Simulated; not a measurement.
# Be2Li2P2, Hartree-Fock: a self-consistent calculation at fixed positions

Program: an electronic-structure code (development build), plane waves with its own PAW datasets. The cell is a known structure type with other elements put in, at an estimated volume. It was generated, and needn't be a real material.

## Input

Lengths are in Å, energies in eV and positions fractional. Keys for the starting density, mixing and convergence are left out.

```yaml
crystal:
  lattice:
    - [3.825597, 0.0, 0.0]
    - [-1.912798, 3.313064, 0.0]
    - [0.0, 0.0, 6.206234]
  atoms:
    - { symbol: Be, position: [0.3333, 0.6667, 0.0] }
    - { symbol: Be, position: [0.6666, 0.3333, 0.5] }
    - { symbol: Li, position: [0.0, 0.0, 0.159] }
    - { symbol: Li, position: [0.0, 0.0, 0.659] }
    - { symbol: P, position: [0.3333, 0.6667, 0.391] }
    - { symbol: P, position: [0.6666, 0.3333, 0.891] }
kpoints:
  mp_grid: { grid: [3, 3, 2], shift: [0, 0, 0] }
magnetization:
  spin_polarized: false
scf:
  occupations: { method: fermi_dirac }
hamiltonian:
  pseudopotentials: { kind: paw }
  xc: hf
basis:
  ecutwfc: 420
```

## Result

The hybrid ran on the mesh above. Its free energy and density were then corrected to a 5×5×3 mesh, by adding the change that a PBE run showed between the two meshes.

- Free energy: -2074.6888 eV per cell, -345.7815 eV per atom (its zero depends on the PAW datasets)
- Valence electrons: 20
- k-points at the start of the run: 8
- Spin: not polarised

Electrons near each atom are the smooth valence density's integral over a sphere (radii in Å: Be 1.31, Li 1.40, P 1.39). The spheres may overlap, only waves up to 11 Å⁻¹ are summed, and the values aren't ionic charges.

| Atom | Electrons |
|---|---|
| Be 1 | 1.90 |
| Be 2 | 1.90 |
| Li 3 | 2.85 |
| Li 4 | 2.85 |
| P 5 | 4.72 |
| P 6 | 4.72 |

Long-wave Fourier components of the smooth valence density, as the integral over the cell of the density times exp(-iG·r), in electrons:

| h k l | d, Å | Re | Im |
|---|---|---|---|
| 1 0 0 | 3.313 | 0.90 | 0.00 |
| 1 -1 0 | 3.313 | 0.90 | 0.00 |
| 0 1 0 | 3.313 | 0.90 | 0.00 |
| 0 0 2 | 3.103 | 0.45 | 0.45 |
| 1 0 1 | 2.923 | -1.94 | 1.49 |
| 1 0 -1 | 2.923 | 1.94 | 1.49 |
| 1 -1 1 | 2.923 | 1.94 | -1.49 |
| 1 -1 -1 | 2.923 | -1.94 | -1.49 |
| 0 1 1 | 2.923 | 1.94 | -1.49 |
| 0 1 -1 | 2.923 | -1.94 | -1.49 |
| 1 0 2 | 2.265 | -1.57 | -3.55 |
| 1 0 -2 | 2.265 | -1.57 | 3.55 |
| 1 -1 2 | 2.265 | -1.57 | -3.55 |
| 1 -1 -2 | 2.265 | -1.57 | 3.55 |

This state isn't known to be the ground state.
